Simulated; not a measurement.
# MgMo2N4, a composed functional: a self-consistent calculation at fixed positions

Program: an electronic-structure code (development build), plane waves with its own PAW datasets. The cell is a crystal's, with a point defect. It was generated, and needn't be a real material.

## Input

Lengths are in Å, energies in eV and positions fractional. Keys for the starting density, mixing and convergence are left out.

```yaml
crystal:
  lattice:
    - [2.895802, 0.013619, -0.008263]
    - [-1.436102, 2.528817, 0.003764]
    - [-0.02995, -0.001538, 10.726883]
  atoms:
    - { symbol: Mg, position: [0.041719, 0.012327, 0.508942] }
    - { symbol: Mo, position: [0.322309, 0.672754, 0.746023] }
    - { symbol: Mo, position: [0.664143, 0.373526, 0.251156] }
    - { symbol: "N", position: [0.365961, 0.71446, 0.139598] }
    - { symbol: "N", position: [0.722108, 0.356586, 0.635408] }
    - { symbol: "N", position: [0.326556, 0.688162, 0.361606] }
    - { symbol: "N", position: [0.698862, 0.345782, 0.842637] }
kpoints:
  mp_grid: { grid: [5, 5, 1], shift: [0, 0, 0] }
magnetization:
  spin_polarized: false
scf:
  occupations: { method: fermi_dirac }
hamiltonian:
  pseudopotentials: { kind: paw }
  xc:
    exchange: pbe
    correlation: pbe
    exx: { coeff: 0.242, omega: 0.107 }
total_charge: 1
basis:
  ecutwfc: 420
```

## Result

The hybrid ran on the mesh above. Its free energy and density were then corrected to a 7×7×2 mesh, by adding the change that a PBE run showed between the two meshes.

- Free energy: -13387.9589 eV per cell, -1912.5656 eV per atom (its zero depends on the PAW datasets)
- Valence electrons: 57
- k-points at the start of the run: 13
- Spin: not polarised

Electrons near each atom are the smooth valence density's integral over a sphere (radii in Å: Mg 1.40, Mo 1.40, N 1.02). The spheres may overlap, only waves up to 11 Å⁻¹ are summed, and the values aren't ionic charges.

| Atom | Electrons |
|---|---|
| Mg 1 | 9.42 |
| Mo 2 | 13.57 |
| Mo 3 | 13.22 |
| N 4 | 4.71 |
| N 5 | 5.14 |
| N 6 | 5.05 |
| N 7 | 4.92 |

Long-wave Fourier components of the smooth valence density, as its integral over the cell times exp(-iG·r), in electrons:

| h k l | d, Å | Re | Im |
|---|---|---|---|
| 0 0 1 | 10.727 | -10.5 | 0.79 |
| 0 0 2 | 5.363 | -17.5 | -1.68 |
| 0 0 3 | 3.576 | -7.02 | 0.31 |
| 0 0 4 | 2.682 | 9.23 | -2.36 |
| 0 1 0 | 2.535 | -5.89 | 1.37 |
| 1 0 0 | 2.525 | -4.14 | -1.07 |
| 1 -1 0 | 2.505 | -5.83 | -2.12 |
| 0 1 -1 | 2.468 | -3.78 | 0.21 |
| 0 1 1 | 2.467 | -7.55 | 1.01 |
| 1 0 -1 | 2.460 | -9.37 | -0.48 |
| 1 0 1 | 2.455 | -3.81 | 3.81 |
| 1 -1 -1 | 2.442 | -1.96 | 3.20 |
| 1 -1 1 | 2.436 | -9.29 | -0.54 |
| 0 1 -2 | 2.292 | 13.5 | -0.44 |

This state isn't known to be the ground state.
